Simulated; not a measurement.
# Au4Ga8Ge, a composed functional: a self-consistent calculation at fixed positions

Program: an electronic-structure code (development build), plane waves with its own PAW datasets. The cell is a crystal's, with a point defect. It was generated, and needn't be a real material.

## Input

Lengths are in Å, energies in eV and positions fractional. Keys for the starting density, mixing and convergence are left out.

```yaml
crystal:
  lattice:
    - [-6.180494, -0.001313, 0.052399]
    - [-0.052399, -0.022982, 6.474711]
    - [3.065361, 6.075172, 3.188175]
  atoms:
    - { symbol: Au, position: [0.990344, 0.007593, 0.004057] }
    - { symbol: Au, position: [0.495893, 0.495844, 0.977355] }
    - { symbol: Au, position: [0.758368, 0.751759, 0.501993] }
    - { symbol: Au, position: [0.27187, 0.268758, 0.499651] }
    - { symbol: Ga, position: [0.877145, 0.127812, 0.230973] }
    - { symbol: Ga, position: [0.37627, 0.646297, 0.240913] }
    - { symbol: Ga, position: [0.635285, 0.888812, 0.775785] }
    - { symbol: Ga, position: [0.131821, 0.398451, 0.75343] }
    - { symbol: Ga, position: [0.626501, 0.368543, 0.735808] }
    - { symbol: Ga, position: [0.104866, 0.889634, 0.738623] }
    - { symbol: Ga, position: [0.885981, 0.62912, 0.250461] }
    - { symbol: Ga, position: [0.365994, 0.114524, 0.250799] }
    - { symbol: Ge, position: [0.251574, 0.728283, 0.513953] }
kpoints:
  mp_grid: { grid: [3, 3, 3], shift: [0.5, 0.0, 0.5] }
magnetization:
  spin_polarized: false
scf:
  occupations: { method: cold, width: 0.1802 }
  lower_state_search: "off"
hamiltonian:
  pseudopotentials: { kind: paw }
  xc:
    exchange: { pbe: { weight: 1.0, kappa: 1.124, mu: 0.2011 } }
    correlation: { pbe: { weight: 1.0, beta: 0.0379 } }
basis:
  ecutwfc: 420
```

## Result

- Free energy: -87184.4821 eV per cell, -6706.4986 eV per atom (its zero depends on the PAW datasets)
- Energy extrapolated to zero smearing: -87184.4822 eV per cell
- Valence electrons: 194
- k-points at the start of the run: 14
- Spin: not polarised

Electrons near each atom are the smooth valence density's integral over a sphere (radii in Å: Au 1.40, Ga 1.40, Ge 1.40). The spheres may overlap, only waves up to 11 Å⁻¹ are summed, and the values aren't ionic charges.

| Atom | Electrons |
|---|---|
| Au 1 | 18.13 |
| Au 2 | 17.95 |
| Au 3 | 18.00 |
| Au 4 | 17.99 |
| Ga 5 | 12.04 |
| Ga 6 | 12.00 |
| Ga 7 | 11.99 |
| Ga 8 | 12.15 |
| Ga 9 | 12.17 |
| Ga 10 | 11.98 |
| Ga 11 | 12.04 |
| Ga 12 | 11.98 |
| Ge 13 | 13.02 |

Long-wave Fourier components of the smooth valence density, as its integral over the cell times exp(-iG·r), in electrons:

| h k l | d, Å | Re | Im |
|---|---|---|---|
| 0 0 1 | 6.086 | -10.4 | 3.07 |
| 0 1 0 | 5.733 | -1.11 | 12.2 |
| 0 1 1 | 5.698 | 6.41 | -16.8 |
| 1 0 -1 | 5.511 | 2.56 | 16.5 |
| 1 0 0 | 5.510 | 0.73 | -11.3 |
| 1 1 0 | 4.508 | 12.3 | 9.45 |
| 1 -1 -1 | 4.434 | 11.2 | 3.21 |
| 1 1 -1 | 3.631 | 47.6 | -7.40 |
| 1 1 1 | 3.613 | 35.1 | -1.85 |
| 1 -1 0 | 3.592 | 41.8 | 2.27 |
| 1 -1 -2 | 3.575 | 46.7 | -1.81 |
| 0 1 -1 | 3.449 | 3.54 | -7.32 |
| 0 1 2 | 3.427 | -4.38 | 5.64 |
| 1 0 -2 | 3.392 | -0.78 | -2.41 |

This state isn't known to be the ground state.
